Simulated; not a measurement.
# La, a composed functional: a self-consistent calculation at fixed positions

Program: an electronic-structure code (development build), plane waves with its own PAW datasets. The system is an isolated atom, molecule or cluster in a periodic box.

## Input

Lengths are in Å, energies in eV and positions fractional. Keys for the starting density, mixing and convergence are left out.

```yaml
crystal:
  lattice:
    - [9.859126, 0.0, 0.0]
    - [0.0, 9.857232, 0.0]
    - [0.0, 0.0, 9.750417]
  atoms:
    - { symbol: La, position: [0.5, 0.5, 0.5], spin: 1.0 }
kpoints:
  mp_grid: { grid: [1, 1, 1], shift: [0.0, 0.0, 0.0] }
magnetization:
  spin_polarized: true
scf:
  occupations: { method: fermi_dirac }
hamiltonian:
  pseudopotentials: { kind: paw }
  xc: { exchange: { slater: 0.4, b88: 0.6 }, correlation: lda }
basis:
  ecutwfc: 420
```

## Result

- Free energy: -6230.4244 eV per cell, -6230.4244 eV per atom (its zero depends on the PAW datasets)
- Energy extrapolated to zero smearing: -6230.2864 eV per cell
- Valence electrons: 11
- k-points at the start of the run: 1
- Spin: collinear
- Total spin moment of the cell: about 0.9 μB

Electrons near each atom are the smooth valence density's integral over a sphere (radii in Å: La 1.40). The spheres may overlap, only waves up to 11 Å⁻¹ are summed, and the values aren't ionic charges. The spin moments are the program's own, from other spheres that don't overlap.

| Atom | Electrons | Spin moment, μB |
|---|---|---|
| La 1 | 8.09 | 0.87 |

Long-wave Fourier components of the smooth valence density, as its integral over the cell times exp(-iG·r), in electrons:

| h k l | d, Å | Re | Im |
|---|---|---|---|
| 1 0 0 | 9.859 | -9.65 | 0.00 |
| 0 1 0 | 9.857 | -9.65 | 0.00 |
| 0 0 1 | 9.750 | -9.61 | 0.00 |
| 1 1 0 | 6.971 | 8.57 | 0.00 |
| 1 -1 0 | 6.971 | 8.57 | 0.00 |
| 1 0 1 | 6.933 | 8.55 | 0.00 |
| 1 0 -1 | 6.933 | 8.55 | 0.00 |
| 0 1 1 | 6.932 | 8.55 | 0.00 |
| 0 1 -1 | 6.932 | 8.55 | 0.00 |
| 1 1 1 | 5.671 | -7.69 | 0.00 |
| 1 1 -1 | 5.671 | -7.69 | 0.00 |
| 1 -1 1 | 5.671 | -7.69 | 0.00 |
| 1 -1 -1 | 5.671 | -7.69 | 0.00 |
| 2 0 0 | 4.930 | 7.07 | 0.00 |

This state isn't known to be the ground state.
